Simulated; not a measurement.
# Ca2Ag2Bi2, PBE: a self-consistent calculation at fixed positions

Program: an electronic-structure code (development build), plane waves with its own PAW datasets. The cell is a known structure type with other elements put in, at an estimated volume. It was generated, and needn't be a real material.

## Input

Lengths are in Å, energies in eV and positions fractional. Keys for the starting density, mixing and convergence are left out.

```yaml
crystal:
  lattice:
    - [4.831125, 0.0, 0.0]
    - [-2.415563, 4.183877, 0.0]
    - [0.0, 0.0, 8.401957]
  atoms:
    - { symbol: Ca, position: [0.0, 0.0, 0.0] }
    - { symbol: Ca, position: [0.0, 0.0, 0.5] }
    - { symbol: Ag, position: [0.3333, 0.6667, 0.25] }
    - { symbol: Ag, position: [0.6666, 0.3333, 0.75] }
    - { symbol: Bi, position: [0.3333, 0.6667, 0.75] }
    - { symbol: Bi, position: [0.6666, 0.3333, 0.25] }
kpoints:
  mp_grid: { grid: [4, 4, 2], shift: [0.0, 0.0, 0.0] }
magnetization:
  spin_polarized: false
scf:
  occupations: { method: fermi_dirac }
  lower_state_search: "off"
hamiltonian:
  pseudopotentials: { kind: paw }
  xc: pbe
basis:
  ecutwfc: 420
```

## Result

- Free energy: -43610.9396 eV per cell, -7268.4899 eV per atom (its zero depends on the PAW datasets)
- Energy extrapolated to zero smearing: -43610.9229 eV per cell
- Valence electrons: 88
- k-points at the start of the run: 14
- Spin: not polarised

Electrons near each atom are the smooth valence density's integral over a sphere (radii in Å: Ca 1.40, Ag 1.40, Bi 1.40). The spheres may overlap, only waves up to 11 Å⁻¹ are summed, and the values aren't ionic charges.

| Atom | Electrons |
|---|---|
| Ca 1 | 8.33 |
| Ca 2 | 8.33 |
| Ag 3 | 18.09 |
| Ag 4 | 18.09 |
| Bi 5 | 12.99 |
| Bi 6 | 12.99 |

Long-wave Fourier components of the smooth valence density, as the integral over the cell of the density times exp(-iG·r), in electrons:

| h k l | d, Å | Re | Im |
|---|---|---|---|
| 0 0 2 | 4.201 | -37.5 | 0.00 |
| 0 1 0 | 4.184 | -11.9 | 0.00 |
| 1 0 0 | 4.184 | -11.9 | -0.01 |
| 1 -1 0 | 4.184 | -11.9 | -0.01 |
| 0 1 1 | 3.745 | 8.15 | 0.00 |
| 0 1 -1 | 3.745 | -8.15 | 0.00 |
| 1 0 1 | 3.745 | -8.14 | 0.00 |
| 1 0 -1 | 3.745 | 8.14 | 0.00 |
| 1 -1 1 | 3.745 | 8.14 | 0.00 |
| 1 -1 -1 | 3.745 | -8.14 | 0.00 |
| 0 1 2 | 2.965 | 31.3 | 0.00 |
| 0 1 -2 | 2.965 | 31.3 | 0.00 |
| 1 0 2 | 2.965 | 31.3 | 0.01 |
| 1 0 -2 | 2.965 | 31.3 | 0.01 |

This state isn't known to be the ground state.
